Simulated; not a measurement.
# NiMo2Si2, PBE: a self-consistent calculation at fixed positions

Program: an electronic-structure code (development build), plane waves with its own PAW datasets. The cell is a known structure type with other elements put in, at an estimated volume. It was generated, and needn't be a real material.

## Input

Lengths are in Å, energies in eV and positions fractional. Keys for the starting density, mixing and convergence are left out.

```yaml
crystal:
  lattice:
    - [0.0, 0.0, 3.513033]
    - [3.905211, -2.513254, 1.756516]
    - [3.905211, 2.513254, -1.756516]
  atoms:
    - { symbol: Ni, position: [0.0, 0.0, 0.0] }
    - { symbol: Mo, position: [0.5, 0.7, 0.7] }
    - { symbol: Mo, position: [0.5, 0.3, 0.3] }
    - { symbol: Si, position: [0.8, 0.7, 0.3] }
    - { symbol: Si, position: [0.2, 0.3, 0.7] }
kpoints:
  mp_grid: { grid: [6, 4, 4], shift: [0.0, 0.5, 0.5] }
magnetization:
  spin_polarized: false
scf:
  occupations: { method: fermi_dirac }
  lower_state_search: "off"
hamiltonian:
  pseudopotentials: { kind: paw }
  xc: pbe
basis:
  ecutwfc: 420
```

## Result

- Free energy: -17024.2520 eV per cell, -3404.8504 eV per atom (its zero depends on the PAW datasets)
- Energy extrapolated to zero smearing: -17024.1884 eV per cell
- Valence electrons: 54
- k-points at the start of the run: 32
- Spin: not polarised

Electrons near each atom are the smooth valence density's integral over a sphere (radii in Å: Ni 1.38, Mo 1.40, Si 1.40). The spheres may overlap, only waves up to 11 Å⁻¹ are summed, and the values aren't ionic charges.

| Atom | Electrons |
|---|---|
| Ni 1 | 18.06 |
| Mo 2 | 12.61 |
| Mo 3 | 12.61 |
| Si 4 | 4.33 |
| Si 5 | 4.33 |

Long-wave Fourier components of the smooth valence density, as its integral over the cell times exp(-iG·r), in electrons:

| h k l | d, Å | Re | Im |
|---|---|---|---|
| 0 1 0 | 4.227 | 7.83 | 0.00 |
| 0 0 1 | 4.227 | 7.83 | 0.00 |
| 0 1 1 | 3.905 | 3.33 | 0.00 |
| 1 1 0 | 3.204 | 16.5 | 0.00 |
| 1 0 -1 | 3.204 | 16.5 | 0.00 |
| 1 0 0 | 2.880 | -0.68 | 0.00 |
| 1 1 -1 | 2.880 | -0.68 | 0.00 |
| 0 1 -1 | 2.513 | 23.9 | 0.00 |
| 1 1 1 | 2.318 | 20.9 | 0.00 |
| 1 2 0 | 2.318 | 20.9 | 0.00 |
| 1 -1 -1 | 2.318 | 20.9 | 0.00 |
| 1 0 -2 | 2.318 | 20.9 | 0.00 |
| 0 2 1 | 2.312 | 20.3 | 0.00 |
| 0 1 2 | 2.312 | 20.3 | 0.00 |

This state isn't known to be the ground state.
